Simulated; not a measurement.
# BiRbF6, r2SCAN: a self-consistent calculation at fixed positions

Program: an electronic-structure code (development build), plane waves with its own PAW datasets. The cell matches entry 1527498 of the Crystallography Open Database, at 1.013 times its volume per atom.

## Input

Lengths are in Å, energies in eV and positions fractional. Keys for the starting density, mixing and convergence are left out.

```yaml
crystal:
  lattice:
    - [3.873039, 2.236097, 2.64129]
    - [-3.873039, 2.236097, 2.64129]
    - [0.0, -4.472205, 2.64129]
  atoms:
    - { symbol: Bi, position: [0.0, 0.0, 0.0] }
    - { symbol: Rb, position: [0.5, 0.5, 0.5] }
    - { symbol: F, position: [0.716, 0.789, 0.103] }
    - { symbol: F, position: [0.103, 0.716, 0.789] }
    - { symbol: F, position: [0.789, 0.103, 0.716] }
    - { symbol: F, position: [0.284, 0.211, 0.897] }
    - { symbol: F, position: [0.897, 0.284, 0.211] }
    - { symbol: F, position: [0.211, 0.897, 0.284] }
kpoints:
  mp_grid: { grid: [4, 4, 4], shift: [0.5, 0.5, 0.5] }
magnetization:
  spin_polarized: false
scf:
  occupations: { method: fermi_dirac }
  lower_state_search: "off"
hamiltonian:
  pseudopotentials: { kind: paw }
  xc: r2scan
basis:
  ecutwfc: 500
```

## Result

- Free energy: -20548.3366 eV per cell, -2568.5421 eV per atom (its zero depends on the PAW datasets)
- Energy extrapolated to zero smearing: -20548.3366 eV per cell
- Valence electrons: 66
- k-points at the start of the run: 12
- Spin: not polarised

Electrons near each atom are the smooth valence density's integral over a sphere (radii in Å: Bi 1.40, Rb 1.40, F 0.96). The spheres may overlap, only waves up to 11 Å⁻¹ are summed, and the values aren't ionic charges.

| Atom | Electrons |
|---|---|
| Bi 1 | 14.11 |
| Rb 2 | 7.44 |
| F 3 | 6.79 |
| F 4 | 6.79 |
| F 5 | 6.79 |
| F 6 | 6.79 |
| F 7 | 6.79 |
| F 8 | 6.79 |

Long-wave Fourier components of the smooth valence density, as its integral over the cell times exp(-iG·r), in electrons:

| h k l | d, Å | Re | Im |
|---|---|---|---|
| 0 1 0 | 5.120 | 15.5 | 0.00 |
| 1 0 0 | 5.120 | 15.5 | 0.00 |
| 0 0 1 | 5.120 | 15.5 | 0.00 |
| 0 1 -1 | 3.873 | 11.8 | 0.00 |
| 1 0 -1 | 3.873 | 11.8 | 0.00 |
| 1 -1 0 | 3.873 | 11.8 | 0.00 |
| 0 1 1 | 3.411 | 15.8 | 0.00 |
| 1 1 0 | 3.411 | 15.8 | 0.00 |
| 1 0 1 | 3.411 | 15.8 | 0.00 |
| 1 1 -1 | 3.089 | 10.4 | 0.00 |
| 1 -1 1 | 3.089 | 10.4 | 0.00 |
| 1 -1 -1 | 3.089 | 10.4 | 0.00 |
| 1 1 1 | 2.641 | -20.5 | 0.00 |
| 0 2 0 | 2.560 | -5.32 | 0.00 |

This state isn't known to be the ground state.
